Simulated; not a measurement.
# Zn2Os2GdNb, a composed functional: a self-consistent calculation at fixed positions

Program: an electronic-structure code (development build), plane waves with its own PAW datasets. The cell is a stack of two films. It was generated, and needn't be a real material.

## Input

Lengths are in Å, energies in eV and positions fractional. Keys for the starting density, mixing and convergence are left out.

```yaml
crystal:
  lattice:
    - [3.678029, 0.04678, -0.038402]
    - [-0.064539, -5.330863, -0.086639]
    - [-0.062517, 0.102233, 6.22067]
  atoms:
    - { symbol: Zn, position: [0.089602, 0.967656, 0.117247] }
    - { symbol: Os, position: [0.629569, 0.734643, 0.368823] }
    - { symbol: Os, position: [0.100258, 0.465373, 0.123963] }
    - { symbol: Zn, position: [0.592986, 0.233487, 0.360344] }
    - { symbol: Gd, position: [0.557238, 0.943271, 0.741563] }
    - { symbol: Nb, position: [0.019484, 0.451575, 0.747651] }
kpoints:
  mp_grid: { grid: [5, 4, 3], shift: [0.0, 0.0, 0.0] }
magnetization:
  spin_polarized: false
scf:
  occupations: { method: fermi_dirac, width: 0.0364 }
hamiltonian:
  pseudopotentials: { kind: paw }
  xc: { exchange: r2scan, correlation: pbe }
basis:
  ecutwfc: 500
```

## Result

- Free energy: -43337.1103 eV per cell, -7222.8517 eV per atom (its zero depends on the PAW datasets)
- Energy extrapolated to zero smearing: -43337.0933 eV per cell
- Valence electrons: 87
- k-points at the start of the run: 31
- Spin: not polarised

Electrons near each atom are the smooth valence density's integral over a sphere (radii in Å: Zn 1.40, Os 1.40, Gd 1.40, Nb 1.40). The spheres may overlap, only waves up to 11 Å⁻¹ are summed, and the values aren't ionic charges.

| Atom | Electrons |
|---|---|
| Zn 1 | 11.40 |
| Os 2 | 14.77 |
| Os 3 | 14.86 |
| Zn 4 | 11.44 |
| Gd 5 | 16.05 |
| Nb 6 | 11.27 |

Long-wave Fourier components of the smooth valence density, as its integral over the cell times exp(-iG·r), in electrons:

| h k l | d, Å | Re | Im |
|---|---|---|---|
| 0 0 1 | 6.217 | 0.57 | -9.28 |
| 0 1 0 | 5.327 | 1.19 | 4.04 |
| 0 1 -1 | 4.113 | -0.31 | -7.70 |
| 0 1 1 | 3.981 | -2.77 | 2.97 |
| 1 0 0 | 3.677 | -1.92 | 5.04 |
| 1 0 -1 | 3.194 | 22.0 | -12.5 |
| 1 0 1 | 3.136 | 19.2 | -18.6 |
| 0 0 2 | 3.109 | -18.9 | -1.42 |
| 1 -1 0 | 3.062 | -12.4 | 9.99 |
| 1 1 0 | 2.991 | -19.6 | 0.18 |
| 1 -1 1 | 2.749 | -9.66 | -13.3 |
| 1 -1 -1 | 2.746 | 8.98 | 14.2 |
| 1 1 -1 | 2.733 | -0.29 | 14.1 |
| 0 1 -2 | 2.724 | -2.74 | 0.03 |

This state isn't known to be the ground state.
